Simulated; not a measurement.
# Sb2H8, a composed functional: a self-consistent calculation at fixed positions

Program: an electronic-structure code (development build), plane waves with its own PAW datasets. The cell is a known structure type with other elements put in, then strained and with its atoms displaced. It was generated, and needn't be a real material.

## Input

Lengths are in Å, energies in eV and positions fractional. Keys for the starting density, mixing and convergence are left out.

```yaml
crystal:
  lattice:
    - [0.043913, 4.669228, 0.005717]
    - [4.522553, -2.291766, 0.033971]
    - [-0.198334, 2.323533, -7.834002]
  atoms:
    - { symbol: Sb, position: [0.91159, 0.74439, 0.753935] }
    - { symbol: Sb, position: [0.093888, 0.252417, 0.245247] }
    - { symbol: H, position: [0.929073, 0.416321, 0.820338] }
    - { symbol: H, position: [0.339851, 0.050022, 0.695579] }
    - { symbol: H, position: [0.999517, 0.519281, 0.191524] }
    - { symbol: H, position: [0.647761, 0.967716, 0.304893] }
    - { symbol: H, position: [0.72788, 0.616474, 0.587582] }
    - { symbol: H, position: [0.657252, 0.840798, 0.923981] }
    - { symbol: H, position: [0.217326, 0.320515, 0.423581] }
    - { symbol: H, position: [0.309898, 0.1335, 0.092229] }
kpoints:
  mp_grid: { grid: [5, 4, 3], shift: [0.0, 0.0, 0.0] }
magnetization:
  spin_polarized: false
scf:
  occupations: { method: fermi_dirac, width: 0.035 }
  lower_state_search: "off"
hamiltonian:
  pseudopotentials: { kind: paw }
  xc: { exchange: { slater: 0.84, b88: 0.16 }, correlation: lda }
basis:
  ecutwfc: 420
```

## Result

- Free energy: -12862.9932 eV per cell, -1286.2993 eV per atom (its zero depends on the PAW datasets)
- Energy extrapolated to zero smearing: -12862.9843 eV per cell
- Valence electrons: 38
- k-points at the start of the run: 31
- Spin: not polarised

Electrons near each atom are the smooth valence density's integral over a sphere (radii in Å: Sb 1.40, H 0.66). The spheres may overlap, only waves up to 11 Å⁻¹ are summed, and the values aren't ionic charges.

| Atom | Electrons |
|---|---|
| Sb 1 | 13.29 |
| Sb 2 | 13.45 |
| H 3 | 0.57 |
| H 4 | 0.56 |
| H 5 | 0.61 |
| H 6 | 0.56 |
| H 7 | 0.63 |
| H 8 | 0.62 |
| H 9 | 0.65 |
| H 10 | 0.68 |

Long-wave Fourier components of the smooth valence density, as its integral over the cell times exp(-iG·r), in electrons:

| h k l | d, Å | Re | Im |
|---|---|---|---|
| 0 0 1 | 7.835 | 0.82 | -0.01 |
| 0 1 0 | 4.541 | -0.46 | -0.52 |
| 1 0 0 | 4.061 | 18.0 | -0.01 |
| 1 0 1 | 4.024 | -11.4 | 0.12 |
| 1 -1 1 | 4.000 | 18.7 | -0.27 |
| 0 1 -1 | 3.992 | 22.2 | 0.50 |
| 1 -1 0 | 3.971 | 10.9 | -0.41 |
| 0 0 2 | 3.917 | -22.0 | -0.16 |
| 0 1 1 | 3.869 | -20.9 | -0.21 |
| 1 0 -1 | 3.296 | 11.4 | 0.11 |
| 1 -1 2 | 3.258 | -9.54 | 0.15 |
| 1 0 2 | 3.236 | -17.8 | 0.19 |
| 1 -1 -1 | 3.213 | -17.5 | 0.46 |
| 0 1 -2 | 3.021 | 1.21 | 0.10 |

This state isn't known to be the ground state.
